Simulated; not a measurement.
# Zr4Fe8, r2SCAN: a self-consistent calculation at fixed positions

Program: an electronic-structure code (development build), plane waves with its own PAW datasets. The cell is a slab in vacuum. It was generated, and needn't be a real material.

## Input

Lengths are in Å, energies in eV and positions fractional. Keys for the starting density, mixing and convergence are left out.

```yaml
crystal:
  lattice:
    - [5.043982, 0.0, 0.0]
    - [2.612222, -4.155827, 0.0]
    - [0.0, 0.0, 23.59695449]
  atoms:
    - { symbol: Zr, position: [0.068916, 0.067435, 0.36021598] }
    - { symbol: Zr, position: [0.385217, 0.4411, 0.52902055] }
    - { symbol: Zr, position: [0.394866, 0.400552, 0.40156955] }
    - { symbol: Zr, position: [0.727205, 0.765909, 0.57282946] }
    - { symbol: Fe, position: [0.886792, 0.923401, 0.46819208] }
    - { symbol: Fe, position: [0.209236, 0.296071, 0.63857646] }
    - { symbol: Fe, position: [0.89932, 0.41847, 0.46689975] }
    - { symbol: Fe, position: [0.19592, 0.801932, 0.63978402] }
    - { symbol: Fe, position: [0.719477, 0.745499, 0.37924262] }
    - { symbol: Fe, position: [0.061038, 0.102641, 0.54987078] }
    - { symbol: Fe, position: [0.379359, 0.937313, 0.46616315] }
    - { symbol: Fe, position: [0.710925, 0.292387, 0.63839121] }
kpoints:
  mp_grid: { grid: [4, 4, 1], shift: [0.0, 0.0, 0.0] }
magnetization:
  spin_polarized: false
scf:
  occupations: { method: fermi_dirac }
  lower_state_search: "off"
hamiltonian:
  pseudopotentials: { kind: paw }
  xc: r2scan
efield:
  axis: 3
  dipole_correction: true
  amplitude: -0.109
basis:
  ecutwfc: 500
```

## Result

- Free energy: -52656.4262 eV per cell, -4388.0355 eV per atom (its zero depends on the PAW datasets)
- Energy extrapolated to zero smearing: -52656.0203 eV per cell
- Valence electrons: 176
- k-points at the start of the run: 10
- Spin: not polarised

Electrons near each atom are the smooth valence density's integral over a sphere (radii in Å: Zr 1.40, Fe 1.40). The spheres may overlap, only waves up to 11 Å⁻¹ are summed, and the values aren't ionic charges.

| Atom | Electrons |
|---|---|
| Zr 1 | 9.99 |
| Zr 2 | 10.11 |
| Zr 3 | 10.07 |
| Zr 4 | 10.05 |
| Fe 5 | 16.08 |
| Fe 6 | 15.66 |
| Fe 7 | 16.14 |
| Fe 8 | 15.71 |
| Fe 9 | 15.71 |
| Fe 10 | 16.09 |
| Fe 11 | 16.13 |
| Fe 12 | 15.68 |

Long-wave Fourier components of the smooth valence density, as its integral over the cell times exp(-iG·r), in electrons:

| h k l | d, Å | Re | Im |
|---|---|---|---|
| 0 0 1 | 23.597 | -143 | 12.2 |
| 0 0 2 | 11.799 | 67.4 | -12.0 |
| 0 0 3 | 7.866 | 4.23 | -2.53 |
| 0 0 4 | 5.899 | -33.3 | 21.4 |
| 0 0 5 | 4.719 | 16.0 | -31.0 |
| 1 1 0 | 4.353 | 4.27 | -17.5 |
| 1 1 1 | 4.281 | -3.99 | 29.8 |
| 1 1 -1 | 4.281 | 1.26 | 0.80 |
| 1 0 0 | 4.270 | 19.3 | -2.55 |
| 1 0 1 | 4.202 | -2.67 | 3.68 |
| 1 0 -1 | 4.202 | -29.9 | -3.34 |
| 0 1 0 | 4.156 | 13.7 | -5.66 |
| 0 1 1 | 4.093 | 1.39 | -0.67 |
| 0 1 -1 | 4.093 | -27.0 | 7.26 |

This state isn't known to be the ground state.
